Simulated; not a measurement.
# S6As4Er, r2SCAN: a self-consistent calculation at fixed positions

Program: an electronic-structure code (development build), plane waves with its own PAW datasets. The cell is a known structure type with other elements put in, then strained and with its atoms displaced. It was generated, and needn't be a real material.

## Input

Lengths are in Å, energies in eV and positions fractional. Keys for the starting density, mixing and convergence are left out.

```yaml
crystal:
  lattice:
    - [7.67255, 0.066029, 0.042978]
    - [-3.779092, 6.65072, -0.01151]
    - [0.02239, 0.006003, 3.978379]
  atoms:
    - { symbol: S, position: [0.226207, 0.825151, 0.548551] }
    - { symbol: S, position: [0.644715, 0.844804, 0.511168] }
    - { symbol: S, position: [0.196708, 0.383085, 0.510405] }
    - { symbol: As, position: [0.807358, 0.210108, 0.496813] }
    - { symbol: As, position: [0.394304, 0.200728, 0.546388] }
    - { symbol: As, position: [0.775943, 0.637725, 0.489679] }
    - { symbol: As, position: [0.302767, 0.638657, 0.954819] }
    - { symbol: Er, position: [0.001445, 0.991129, 0.967972] }
    - { symbol: S, position: [0.548102, 0.485022, 0.97478] }
    - { symbol: S, position: [0.951181, 0.450145, 0.994273] }
    - { symbol: S, position: [0.50198, 0.052865, 0.969056] }
kpoints:
  mp_grid: { grid: [3, 3, 5], shift: [0.0, 0.0, 0.5] }
magnetization:
  spin_polarized: false
scf:
  occupations: { method: fermi_dirac }
  lower_state_search: standard
hamiltonian:
  pseudopotentials: { kind: paw }
  xc: r2scan
basis:
  ecutwfc: 500
```

## Result

- Free energy: -36987.6867 eV per cell, -3362.5170 eV per atom (its zero depends on the PAW datasets)
- Energy extrapolated to zero smearing: -36987.4616 eV per cell
- Valence electrons: 118
- k-points at the start of the run: 23
- Spin: not polarised

Electrons near each atom are the smooth valence density's integral over a sphere (radii in Å: S 1.32, As 1.40, Er 1.40). The spheres may overlap, only waves up to 11 Å⁻¹ are summed, and the values aren't ionic charges.

| Atom | Electrons |
|---|---|
| S 1 | 5.33 |
| S 2 | 5.41 |
| S 3 | 5.35 |
| As 4 | 13.86 |
| As 5 | 14.00 |
| As 6 | 14.03 |
| As 7 | 13.93 |
| Er 8 | 19.91 |
| S 9 | 5.31 |
| S 10 | 5.33 |
| S 11 | 5.28 |

Long-wave Fourier components of the smooth valence density, as its integral over the cell times exp(-iG·r), in electrons:

| h k l | d, Å | Re | Im |
|---|---|---|---|
| 1 0 0 | 6.703 | 5.79 | 2.05 |
| 0 1 0 | 6.683 | 5.93 | -2.61 |
| 1 -1 0 | 6.605 | 9.21 | -2.00 |
| 0 0 1 | 3.978 | -6.59 | 12.1 |
| 1 1 0 | 3.882 | 13.1 | 2.92 |
| 2 -1 0 | 3.836 | 13.2 | 10.0 |
| 1 -2 0 | 3.824 | 13.4 | -11.2 |
| 1 0 1 | 3.438 | 18.4 | -20.1 |
| 0 1 1 | 3.423 | 6.02 | 18.4 |
| 1 -1 1 | 3.420 | 5.95 | 14.9 |
| 0 1 -1 | 3.414 | 5.63 | 12.3 |
| 1 0 -1 | 3.404 | 5.39 | -17.5 |
| 1 -1 -1 | 3.395 | 4.58 | 11.6 |
| 2 0 0 | 3.352 | -6.41 | 21.2 |

This state isn't known to be the ground state.
